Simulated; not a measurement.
# Ta4O10, r2SCAN: a self-consistent calculation at fixed positions

Program: an electronic-structure code (development build), plane waves with its own PAW datasets. The cell is strained, with displaced atoms. It was generated, and needn't be a real material.

## Input

Lengths are in Å, energies in eV and positions fractional. Keys for the starting density, mixing and convergence are left out.

```yaml
crystal:
  lattice:
    - [6.45370248, 2.44379589, -0.13379278]
    - [6.45503587, -2.44730823, -0.10682084]
    - [1.47591915, 0.02939568, -5.49231166]
  atoms:
    - { symbol: Ta, position: [0.36670623, 0.90744029, 0.73600478] }
    - { symbol: Ta, position: [0.09235156, 0.61350012, 0.76423243] }
    - { symbol: Ta, position: [0.60828286, 0.10102918, 0.26927213] }
    - { symbol: Ta, position: [0.90905246, 0.36640541, 0.24797928] }
    - { symbol: O, position: [0.11259296, 0.88519465, 0.75742477] }
    - { symbol: O, position: [0.88752806, 0.10128024, 0.24350221] }
    - { symbol: O, position: [0.41959838, 0.35547359, 0.00931507] }
    - { symbol: O, position: [0.66283249, 0.56301326, 0.50181442] }
    - { symbol: O, position: [0.5649268, 0.66083546, 0.01703362] }
    - { symbol: O, position: [0.34240781, 0.44547539, 0.51113251] }
    - { symbol: O, position: [0.73697905, 0.85978248, 0.65078179] }
    - { symbol: O, position: [0.11629598, 0.27289217, 0.87249223] }
    - { symbol: O, position: [0.26590716, 0.13531701, 0.35585015] }
    - { symbol: O, position: [0.85653057, 0.74413322, 0.15317058] }
kpoints:
  mp_grid: { grid: [4, 4, 4], shift: [0.0, 0.5, 0.5] }
magnetization:
  spin_polarized: false
scf:
  occupations: { method: gaussian, width: 0.0116 }
  lower_state_search: "off"
hamiltonian:
  pseudopotentials: { kind: paw }
  xc: r2scan
basis:
  ecutwfc: 500
```

## Result

- Free energy: -45478.5268 eV per cell, -3248.4662 eV per atom (its zero depends on the PAW datasets)
- Energy extrapolated to zero smearing: -45478.5268 eV per cell
- Valence electrons: 112
- k-points at the start of the run: 32
- Spin: not polarised

Electrons near each atom are the smooth valence density's integral over a sphere (radii in Å: Ta 1.40, O 0.95). The spheres may overlap, only waves up to 11 Å⁻¹ are summed, and the values aren't ionic charges.

| Atom | Electrons |
|---|---|
| Ta 1 | 11.78 |
| Ta 2 | 12.25 |
| Ta 3 | 12.14 |
| Ta 4 | 12.12 |
| O 5 | 5.85 |
| O 6 | 5.83 |
| O 7 | 5.83 |
| O 8 | 5.88 |
| O 9 | 5.75 |
| O 10 | 5.90 |
| O 11 | 5.86 |
| O 12 | 5.84 |
| O 13 | 5.89 |
| O 14 | 5.85 |

Long-wave Fourier components of the smooth valence density, as its integral over the cell times exp(-iG·r), in electrons:

| h k l | d, Å | Re | Im |
|---|---|---|---|
| 1 1 0 | 6.202 | -11.6 | -0.41 |
| 0 0 1 | 5.464 | -0.12 | -0.95 |
| 1 1 1 | 4.816 | 0.02 | 0.37 |
| 0 1 0 | 4.555 | 0.04 | -0.06 |
| 1 0 0 | 4.545 | 1.14 | -0.77 |
| 1 0 1 | 3.704 | 26.9 | 0.57 |
| 0 1 1 | 3.668 | -26.2 | -0.93 |
| 1 1 -1 | 3.630 | 0.21 | -0.25 |
| 0 1 -1 | 3.351 | 20.1 | 1.01 |
| 1 0 -1 | 3.316 | -18.5 | -2.22 |
| 1 2 0 | 3.163 | -0.16 | -0.68 |
| 2 1 0 | 3.152 | 0.28 | -1.75 |
| 2 2 0 | 3.101 | -26.8 | -0.97 |
| 2 2 1 | 3.090 | 1.11 | -0.11 |

This state isn't known to be the ground state.
